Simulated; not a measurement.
# Se2ScRb, PBEsol with spin-orbit coupling: a self-consistent calculation at fixed positions

Program: an electronic-structure code (development build), plane waves with its own PAW datasets. The cell is a known structure type with other elements put in, at an estimated volume, with no exact symmetry. It was generated, and needn't be a real material.

## Input

Lengths are in Å, energies in eV and positions fractional. Keys for the starting density, mixing and convergence are left out.

```yaml
crystal:
  lattice:
    - [2.03888444, 3.56323788, -0.00693176]
    - [-2.04798567, 3.56849198, -0.00048387]
    - [-0.00900306, -2.38523565, 7.61687797]
  atoms:
    - { symbol: Se, position: [0.133366, 0.319257, 0.709539] }
    - { symbol: Se, position: [0.798123, 0.675992, 0.290519] }
    - { symbol: Sc, position: [0.547871, 0.525678, 0.501295] }
    - { symbol: Rb, position: [0.943291, 0.982707, 0.026479] }
kpoints:
  mp_grid: { grid: [5, 5, 3], shift: [0.0, 0.5, 0.0] }
magnetization:
  noncollinear: true
  spin_orbit: true
scf:
  occupations: { method: methfessel_paxton, width: 0.0889 }
hamiltonian:
  pseudopotentials: { kind: paw_fr }
  xc: pbesol
basis:
  ecutwfc: 420
```

## Result

- Free energy: -16183.0711 eV per cell, -4045.7678 eV per atom (its zero depends on the PAW datasets)
- Energy extrapolated to zero smearing: -16183.0711 eV per cell
- Valence electrons: 52
- k-points at the start of the run: 38
- Spin: spinor wavefunctions, with every site's spin moment under 0.01 μB

Electrons near each atom are the smooth valence density's integral over a sphere (radii in Å: Se 1.40, Sc 1.40, Rb 1.40). The spheres may overlap, only waves up to 11 Å⁻¹ are summed, and the values aren't ionic charges.

| Atom | Electrons |
|---|---|
| Se 1 | 15.09 |
| Se 2 | 15.12 |
| Sc 3 | 9.50 |
| Rb 4 | 7.53 |

Long-wave Fourier components of the smooth valence density, as its integral over the cell times exp(-iG·r), in electrons:

| h k l | d, Å | Re | Im |
|---|---|---|---|
| 0 0 1 | 7.614 | -9.74 | -1.19 |
| 0 0 2 | 3.807 | -9.42 | -1.86 |
| 1 1 -1 | 3.524 | 2.11 | 7.10 |
| 0 1 0 | 3.509 | -12.5 | 1.53 |
| 1 0 0 | 3.498 | 9.63 | 6.43 |
| 1 1 0 | 3.402 | -12.5 | -6.35 |
| 0 1 -1 | 3.388 | -6.51 | -0.02 |
| 1 0 -1 | 3.387 | -11.5 | -4.51 |
| 1 1 -2 | 3.027 | 28.0 | 4.84 |
| 0 1 1 | 3.017 | 32.0 | -0.97 |
| 1 0 1 | 3.005 | 25.3 | 2.24 |
| 1 1 1 | 2.808 | 4.79 | 5.41 |
| 1 0 -2 | 2.804 | -2.91 | 4.10 |
| 0 1 -2 | 2.801 | 14.6 | 2.72 |

This state isn't known to be the ground state.
